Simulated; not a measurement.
# Fe4C4O12, PBE: a self-consistent calculation at fixed positions

Program: an electronic-structure code (development build), plane waves with its own PAW datasets. The cell matches entry 9015075 of the Crystallography Open Database, at 1.021 times its volume per atom.

## Input

Lengths are in Å, energies in eV and positions fractional. Keys for the starting density, mixing and convergence are left out.

```yaml
crystal:
  lattice:
    - [2.28976167, -1.32200004, 9.32418339]
    - [-2.28976167, 1.32198997, 4.66209169]
    - [2.28976167, 3.96597998, 0.0]
  atoms:
    - { symbol: Fe, position: [0.0, 0.0, 0.0], spin: 4.0 }
    - { symbol: Fe, position: [0.5, 0.0, 0.5], spin: -4.0 }
    - { symbol: Fe, position: [0.0, 0.5, 0.5], spin: 4.0 }
    - { symbol: Fe, position: [0.5, 0.5, 0.0], spin: -4.0 }
    - { symbol: C, position: [0.25, 0.25, 0.0], spin: 0.0 }
    - { symbol: C, position: [0.75, 0.25, 0.5], spin: 0.0 }
    - { symbol: C, position: [0.25, 0.75, 0.5], spin: 0.0 }
    - { symbol: C, position: [0.75, 0.75, 0.0], spin: 0.0 }
    - { symbol: O, position: [0.38935, 0.9713, 0.13935], spin: 0.0 }
    - { symbol: O, position: [0.88935, 0.9713, 0.63935], spin: 0.0 }
    - { symbol: O, position: [0.11065, 0.5287, 0.13935], spin: 0.0 }
    - { symbol: O, position: [0.61065, 0.5287, 0.63935], spin: 0.0 }
    - { symbol: O, position: [0.25, 0.25, 0.7213], spin: 0.0 }
    - { symbol: O, position: [0.75, 0.25, 0.2213], spin: 0.0 }
    - { symbol: O, position: [0.11065, 0.0287, 0.36065], spin: 0.0 }
    - { symbol: O, position: [0.61065, 0.0287, 0.86065], spin: 0.0 }
    - { symbol: O, position: [0.38935, 0.4713, 0.36065], spin: 0.0 }
    - { symbol: O, position: [0.88935, 0.4713, 0.86065], spin: 0.0 }
    - { symbol: O, position: [0.25, 0.75, 0.7787], spin: 0.0 }
    - { symbol: O, position: [0.75, 0.75, 0.2787], spin: 0.0 }
kpoints:
  mp_grid: { grid: [3, 5, 4], shift: [0.5, 0.5, 0.0] }
magnetization:
  spin_polarized: true
scf:
  occupations: { method: cold, width: 0.1869 }
hamiltonian:
  pseudopotentials: { kind: paw }
  xc: pbe
basis:
  ecutwfc: 420
```

## Result

- Free energy: -25726.8284 eV per cell, -1286.3414 eV per atom (its zero depends on the PAW datasets)
- Energy extrapolated to zero smearing: -25726.8373 eV per cell
- Valence electrons: 152
- k-points at the start of the run: 24
- Spin: collinear
- Total spin moment of the cell: about 0.0 μB

Electrons near each atom are the smooth valence density's integral over a sphere (radii in Å: Fe 1.40, C 1.06, O 0.95). The spheres may overlap, only waves up to 11 Å⁻¹ are summed, and the values aren't ionic charges. The spin moments are the program's own, from other spheres that don't overlap.

| Atom | Electrons | Spin moment, μB |
|---|---|---|
| Fe 1 | 15.88 | 3.23 |
| Fe 2 | 15.88 | -3.23 |
| Fe 3 | 15.88 | 3.23 |
| Fe 4 | 15.88 | -3.23 |
| C 5 | 6.11 | 0.00 |
| C 6 | 6.11 | 0.00 |
| C 7 | 6.11 | 0.00 |
| C 8 | 6.11 | 0.00 |
| O 9 | 6.04 | -0.05 |
| O 10 | 6.04 | 0.05 |
| O 11 | 6.04 | 0.05 |
| O 12 | 6.04 | -0.05 |
| O 13 | 6.05 | 0.00 |
| O 14 | 6.05 | 0.00 |
| O 15 | 6.04 | 0.05 |
| O 16 | 6.04 | -0.05 |
| O 17 | 6.04 | -0.05 |
| O 18 | 6.04 | 0.05 |
| O 19 | 6.05 | 0.00 |
| O 20 | 6.05 | 0.00 |

Long-wave Fourier components of the smooth valence density, as its integral over the cell times exp(-iG·r), in electrons:

| h k l | d, Å | Re | Im |
|---|---|---|---|
| 2 0 0 | 3.450 | 27.2 | 0.00 |
| 1 1 -1 | 3.450 | 27.0 | 0.00 |
| 1 1 1 | 3.450 | 27.0 | 0.00 |
| 3 1 1 | 2.623 | 59.3 | 0.00 |
| 3 1 -1 | 2.623 | 59.3 | 0.00 |
| 2 2 0 | 2.623 | 59.0 | 0.00 |
| 4 2 0 | 2.331 | -10.9 | 0.00 |
| 1 -1 -1 | 2.290 | 25.0 | 0.00 |
| 1 -1 1 | 2.290 | 25.0 | 0.00 |
| 0 0 2 | 2.290 | 24.8 | 0.00 |
| 3 0 1 | 2.055 | -29.3 | 0.00 |
| 3 0 -1 | 2.055 | 29.3 | 0.00 |
| 1 2 1 | 2.055 | -29.3 | 0.00 |
| 1 2 -1 | 2.055 | 29.3 | 0.00 |

This state isn't known to be the ground state.
